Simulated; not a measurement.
# La2Si4Al2, a composed functional: a self-consistent calculation at fixed positions

Program: an electronic-structure code (development build), plane waves with its own PAW datasets. The cell is a known structure type with other elements put in, at an estimated volume, with no exact symmetry. It was generated, and needn't be a real material.

## Input

Lengths are in Å, energies in eV and positions fractional. Keys for the starting density, mixing and convergence are left out.

```yaml
crystal:
  lattice:
    - [2.09610918, 3.64102667, -0.01767171]
    - [-2.08760645, 3.63611748, -0.03214585]
    - [0.03945371, -0.07839759, 11.41637511]
  atoms:
    - { symbol: La, position: [0.956553, 0.04624, 0.187315] }
    - { symbol: La, position: [0.020755, 0.004133, 0.814605] }
    - { symbol: Si, position: [0.326401, 0.345232, 0.986218] }
    - { symbol: Si, position: [0.657203, 0.694551, 0.00717] }
    - { symbol: Si, position: [0.318604, 0.351863, 0.350565] }
    - { symbol: Si, position: [0.68359, 0.645582, 0.626573] }
    - { symbol: Al, position: [0.341378, 0.354383, 0.588175] }
    - { symbol: Al, position: [0.694174, 0.643402, 0.414783] }
kpoints:
  mp_grid: { grid: [5, 5, 2], shift: [0.0, 0.0, 0.5] }
magnetization:
  spin_polarized: false
scf:
  occupations: { method: fermi_dirac }
  lower_state_search: "off"
hamiltonian:
  pseudopotentials: { kind: paw }
  xc: { exchange: { rpw86: 0.55, b88: 0.45 }, correlation: pbe }
basis:
  ecutwfc: 420
```

## Result

- Free energy: -16251.6118 eV per cell, -2031.4515 eV per atom (its zero depends on the PAW datasets)
- Energy extrapolated to zero smearing: -16251.5496 eV per cell
- Valence electrons: 44
- k-points at the start of the run: 25
- Spin: not polarised

Electrons near each atom are the smooth valence density's integral over a sphere (radii in Å: La 1.40, Si 1.40, Al 1.40). The spheres may overlap, only waves up to 11 Å⁻¹ are summed, and the values aren't ionic charges.

| Atom | Electrons |
|---|---|
| La 1 | 8.26 |
| La 2 | 8.24 |
| Si 3 | 3.49 |
| Si 4 | 3.48 |
| Si 5 | 3.50 |
| Si 6 | 3.58 |
| Al 7 | 2.20 |
| Al 8 | 2.23 |

Long-wave Fourier components of the smooth valence density, as the integral over the cell of the density times exp(-iG·r), in electrons:

| h k l | d, Å | Re | Im |
|---|---|---|---|
| 0 0 1 | 11.415 | 5.87 | -0.21 |
| 0 0 2 | 5.708 | -4.66 | 0.20 |
| 0 0 3 | 3.805 | -3.65 | 1.14 |
| 1 1 0 | 3.638 | 6.20 | -0.72 |
| 1 0 0 | 3.631 | 6.33 | 0.77 |
| 0 1 0 | 3.623 | 5.50 | -1.49 |
| 1 1 -1 | 3.480 | 1.96 | -0.15 |
| 0 1 -1 | 3.466 | 6.88 | -0.74 |
| 1 0 -1 | 3.461 | 3.10 | -0.14 |
| 1 0 1 | 3.459 | 4.26 | -0.01 |
| 1 1 1 | 3.453 | 5.59 | -0.05 |
| 0 1 1 | 3.441 | 2.24 | -0.39 |
| 1 1 -2 | 3.087 | -5.98 | 0.33 |
| 0 1 -2 | 3.077 | -7.43 | 1.21 |

This state isn't known to be the ground state.
